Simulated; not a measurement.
# Pr2Cs2Cd2Se6, PBE: a self-consistent calculation at fixed positions

Program: an electronic-structure code (development build), plane waves with its own PAW datasets. The cell is a slab in vacuum. It was generated, and needn't be a real material.

## Input

Lengths are in Å, energies in eV and positions fractional. Keys for the starting density, mixing and convergence are left out.

```yaml
crystal:
  lattice:
    - [4.44228, 0.0, 0.0]
    - [-2.193933, 8.179031, 0.0]
    - [0.0, 0.0, 19.766083]
  atoms:
    - { symbol: Pr, position: [0.879786, 0.974727, 0.477325] }
    - { symbol: Pr, position: [0.950111, 0.972802, 0.208647] }
    - { symbol: Cs, position: [0.213665, 0.469472, 0.348935] }
    - { symbol: Cs, position: [0.765774, 0.468548, 0.054297] }
    - { symbol: Cd, position: [0.521732, 0.061379, 0.34899] }
    - { symbol: Cd, position: [0.44727, 0.914537, 0.059533] }
    - { symbol: Se, position: [0.897909, 0.831318, 0.336019] }
    - { symbol: Se, position: [0.049046, 0.130466, 0.05747] }
    - { symbol: Se, position: [0.538845, 0.240466, 0.452677] }
    - { symbol: Se, position: [0.315105, 0.764649, 0.167903] }
    - { symbol: Se, position: [0.305506, 0.70247, 0.517107] }
    - { symbol: Se, position: [0.569127, 0.219176, 0.232694] }
kpoints:
  mp_grid: { grid: [4, 3, 1], shift: [0.5, 0.0, 0.0] }
magnetization:
  spin_polarized: false
scf:
  occupations: { method: cold, width: 0.0704 }
  lower_state_search: "off"
hamiltonian:
  pseudopotentials: { kind: paw }
  xc: pbe
basis:
  ecutwfc: 420
```

## Result

- Free energy: -74544.6415 eV per cell, -6212.0535 eV per atom (its zero depends on the PAW datasets)
- Energy extrapolated to zero smearing: -74544.6160 eV per cell
- Valence electrons: 180
- k-points at the start of the run: 6
- Spin: not polarised

Electrons near each atom are the smooth valence density's integral over a sphere (radii in Å: Pr 1.40, Cs 1.40, Cd 1.40, Se 1.40). The spheres may overlap, only waves up to 11 Å⁻¹ are summed, and the values aren't ionic charges.

| Atom | Electrons |
|---|---|
| Pr 1 | 10.29 |
| Pr 2 | 10.40 |
| Cs 3 | 6.69 |
| Cs 4 | 6.68 |
| Cd 5 | 18.78 |
| Cd 6 | 18.68 |
| Se 7 | 15.03 |
| Se 8 | 14.92 |
| Se 9 | 14.99 |
| Se 10 | 15.10 |
| Se 11 | 14.80 |
| Se 12 | 15.01 |

Long-wave Fourier components of the smooth valence density, as its integral over the cell times exp(-iG·r), in electrons:

| h k l | d, Å | Re | Im |
|---|---|---|---|
| 0 0 1 | 19.766 | -14.1 | -99.0 |
| 0 0 2 | 9.883 | 21.7 | -2.85 |
| 0 1 0 | 8.179 | 59.4 | 5.10 |
| 0 1 1 | 7.558 | 2.90 | -38.7 |
| 0 1 -1 | 7.558 | 7.07 | 38.0 |
| 0 0 3 | 6.589 | -2.68 | -32.7 |
| 0 1 2 | 6.301 | 17.0 | 3.03 |
| 0 1 -2 | 6.301 | -14.6 | 2.04 |
| 0 1 3 | 5.131 | 4.20 | -29.4 |
| 0 1 -3 | 5.131 | 17.4 | 4.07 |
| 0 0 4 | 4.941 | 14.4 | -23.5 |
| 1 0 0 | 4.291 | -27.3 | -6.77 |
| 1 -1 0 | 4.283 | -29.5 | -4.73 |
| 0 1 4 | 4.229 | 11.4 | -24.5 |

This state isn't known to be the ground state.
